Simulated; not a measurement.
# N8Ge6PtK2Cl6, a composed functional: a self-consistent calculation at fixed positions

Program: an electronic-structure code (development build), plane waves with its own PAW datasets. The cell is a stack of two films. It was generated, and needn't be a real material.

## Input

Lengths are in Å, energies in eV and positions fractional. Keys for the starting density, mixing and convergence are left out.

```yaml
crystal:
  lattice:
    - [6.571983, -0.019168, -0.02905]
    - [-2.796183, 5.907412, -0.010576]
    - [-0.052356, -0.045696, 11.695963]
  atoms:
    - { symbol: "N", position: [0.623171, 0.359709, 0.331685] }
    - { symbol: "N", position: [0.081751, 0.271368, 0.300009] }
    - { symbol: "N", position: [0.270257, 0.551505, 0.126433] }
    - { symbol: "N", position: [0.64645, 0.841966, 0.270583] }
    - { symbol: "N", position: [0.101289, 0.778625, 0.303678] }
    - { symbol: "N", position: [0.378236, 0.114592, 0.132758] }
    - { symbol: "N", position: [0.871874, 0.108263, 0.090021] }
    - { symbol: "N", position: [0.806365, 0.571748, 0.12335] }
    - { symbol: Ge, position: [0.129649, 0.259462, 0.170703] }
    - { symbol: Ge, position: [0.369802, 0.848433, 0.216373] }
    - { symbol: Ge, position: [0.777878, 0.651705, 0.248582] }
    - { symbol: Ge, position: [0.853994, 0.837811, 0.028366] }
    - { symbol: Ge, position: [0.647538, 0.237814, 0.079287] }
    - { symbol: Ge, position: [0.792264, 0.170876, 0.339864] }
    - { symbol: Pt, position: [0.408512, 0.053577, 0.473838] }
    - { symbol: K, position: [0.724269, 0.73118, 0.602706] }
    - { symbol: K, position: [0.387819, 0.098633, 0.883123] }
    - { symbol: Cl, position: [0.238252, 0.227356, 0.593709] }
    - { symbol: Cl, position: [0.714323, 0.202387, 0.589941] }
    - { symbol: Cl, position: [0.880637, 0.611044, 0.894299] }
    - { symbol: Cl, position: [0.416269, 0.574449, 0.887292] }
    - { symbol: Cl, position: [0.894508, 0.095575, 0.879349] }
    - { symbol: Cl, position: [0.228507, 0.755722, 0.598591] }
kpoints:
  mp_grid: { grid: [3, 3, 2], shift: [0.5, 0.0, 0.5] }
magnetization:
  spin_polarized: false
scf:
  occupations: { method: fermi_dirac }
  lower_state_search: "off"
hamiltonian:
  pseudopotentials: { kind: paw }
  xc: { exchange: pbe, correlation: lda }
basis:
  ecutwfc: 420
```

## Result

- Free energy: -51415.1881 eV per cell, -2235.4430 eV per atom (its zero depends on the PAW datasets)
- Energy extrapolated to zero smearing: -51415.0009 eV per cell
- Valence electrons: 202
- k-points at the start of the run: 9
- Spin: not polarised

Electrons near each atom are the smooth valence density's integral over a sphere (radii in Å: N 1.02, Ge 1.40, Pt 1.40, K 1.40, Cl 1.28). The spheres may overlap, only waves up to 11 Å⁻¹ are summed, and the values aren't ionic charges.

| Atom | Electrons |
|---|---|
| N 1 | 4.67 |
| N 2 | 5.24 |
| N 3 | 4.73 |
| N 4 | 4.94 |
| N 5 | 4.66 |
| N 6 | 4.97 |
| N 7 | 5.05 |
| N 8 | 5.21 |
| Ge 9 | 14.82 |
| Ge 10 | 13.43 |
| Ge 11 | 14.49 |
| Ge 12 | 13.34 |
| Ge 13 | 13.60 |
| Ge 14 | 13.38 |
| Pt 15 | 16.85 |
| K 16 | 7.80 |
| K 17 | 7.87 |
| Cl 18 | 6.21 |
| Cl 19 | 6.29 |
| Cl 20 | 6.27 |
| Cl 21 | 6.15 |
| Cl 22 | 6.26 |
| Cl 23 | 6.23 |

Long-wave Fourier components of the smooth valence density, as its integral over the cell times exp(-iG·r), in electrons:

| h k l | d, Å | Re | Im |
|---|---|---|---|
| 0 0 1 | 11.695 | 16.4 | -58.0 |
| 1 0 0 | 5.932 | -8.01 | 19.8 |
| 0 1 0 | 5.899 | 28.1 | -11.6 |
| 0 0 2 | 5.848 | -3.11 | -19.6 |
| 1 -1 0 | 5.543 | -7.05 | -12.5 |
| 1 0 -1 | 5.315 | 3.74 | 16.2 |
| 0 1 -1 | 5.284 | -3.86 | 8.44 |
| 1 0 1 | 5.266 | 24.6 | 9.54 |
| 0 1 1 | 5.250 | -15.8 | -0.26 |
| 1 -1 -1 | 5.015 | 14.7 | -4.06 |
| 1 -1 1 | 5.002 | 21.7 | 15.3 |
| 1 0 -2 | 4.188 | -2.92 | 4.66 |
| 0 1 -2 | 4.169 | 14.6 | -14.9 |
| 1 0 2 | 4.141 | -14.9 | 2.13 |

This state isn't known to be the ground state.
